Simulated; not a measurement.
# Ru3Zr3Si3, r2SCAN: a self-consistent calculation at fixed positions

Program: an electronic-structure code (development build), plane waves with its own PAW datasets. The cell matches entry 1527597 of the Crystallography Open Database, at 0.977 times its volume per atom.

## Input

Lengths are in Å, energies in eV and positions fractional. Keys for the starting density, mixing and convergence are left out.

```yaml
crystal:
  lattice:
    - [6.63239858, 0.0, 0.0]
    - [-3.31619929, 5.74382507, 0.0]
    - [0.0, 0.0, 3.64346298]
  atoms:
    - { symbol: Ru, position: [0.248, 0.0, 0.0], spin: 2.0 }
    - { symbol: Ru, position: [0.752, 0.752, 0.0], spin: 2.0 }
    - { symbol: Ru, position: [0.0, 0.248, 0.0], spin: 2.0 }
    - { symbol: Zr, position: [0.58, 0.0, 0.5] }
    - { symbol: Zr, position: [0.42, 0.42, 0.5] }
    - { symbol: Zr, position: [0.0, 0.58, 0.5] }
    - { symbol: Si, position: [0.0, 0.0, 0.5] }
    - { symbol: Si, position: [0.3333, 0.6667, 0.0] }
    - { symbol: Si, position: [0.6667, 0.3333, 0.0] }
kpoints:
  mp_grid: { grid: [3, 3, 5], shift: [0.0, 0.0, 0.0] }
magnetization:
  spin_polarized: true
scf:
  occupations: { method: fermi_dirac, width: 0.023 }
hamiltonian:
  pseudopotentials: { kind: paw }
  xc: r2scan
basis:
  ecutwfc: 500
```

## Result

- Free energy: -32183.1623 eV per cell, -3575.9069 eV per atom (its zero depends on the PAW datasets)
- Energy extrapolated to zero smearing: -32183.1584 eV per cell
- Valence electrons: 96
- k-points at the start of the run: 12
- Spin: collinear
- Total spin moment of the cell: about 0.6 μB

Electrons near each atom are the smooth valence density's integral over a sphere (radii in Å: Ru 1.40, Zr 1.40, Si 1.40). The spheres may overlap, only waves up to 11 Å⁻¹ are summed, and the values aren't ionic charges. The spin moments are the program's own, from other spheres that don't overlap.

| Atom | Electrons | Spin moment, μB |
|---|---|---|
| Ru 1 | 15.43 | 0.14 |
| Ru 2 | 15.43 | 0.14 |
| Ru 3 | 15.43 | 0.14 |
| Zr 4 | 10.16 | 0.01 |
| Zr 5 | 10.16 | 0.01 |
| Zr 6 | 10.16 | 0.01 |
| Si 7 | 4.10 | 0.01 |
| Si 8 | 3.93 | 0.00 |
| Si 9 | 3.93 | 0.00 |

Long-wave Fourier components of the smooth valence density, as its integral over the cell times exp(-iG·r), in electrons:

| h k l | d, Å | Re | Im |
|---|---|---|---|
| 1 -1 0 | 5.744 | 6.89 | 0.00 |
| 0 1 0 | 5.744 | 6.89 | 0.00 |
| 1 0 0 | 5.744 | 6.89 | 0.00 |
| 0 0 1 | 3.643 | 13.9 | 0.00 |
| 1 -2 0 | 3.316 | -14.0 | -8.95 |
| 2 -1 0 | 3.316 | -14.0 | 8.95 |
| 1 1 0 | 3.316 | -14.0 | -8.95 |
| 1 -1 1 | 3.077 | 12.4 | 0.00 |
| 1 -1 -1 | 3.077 | 12.4 | 0.00 |
| 0 1 1 | 3.077 | 12.4 | 0.00 |
| 0 1 -1 | 3.077 | 12.4 | 0.00 |
| 1 0 1 | 3.077 | 12.4 | 0.00 |
| 1 0 -1 | 3.077 | 12.4 | 0.00 |
| 2 -2 0 | 2.872 | 2.19 | 0.00 |

This state isn't known to be the ground state.
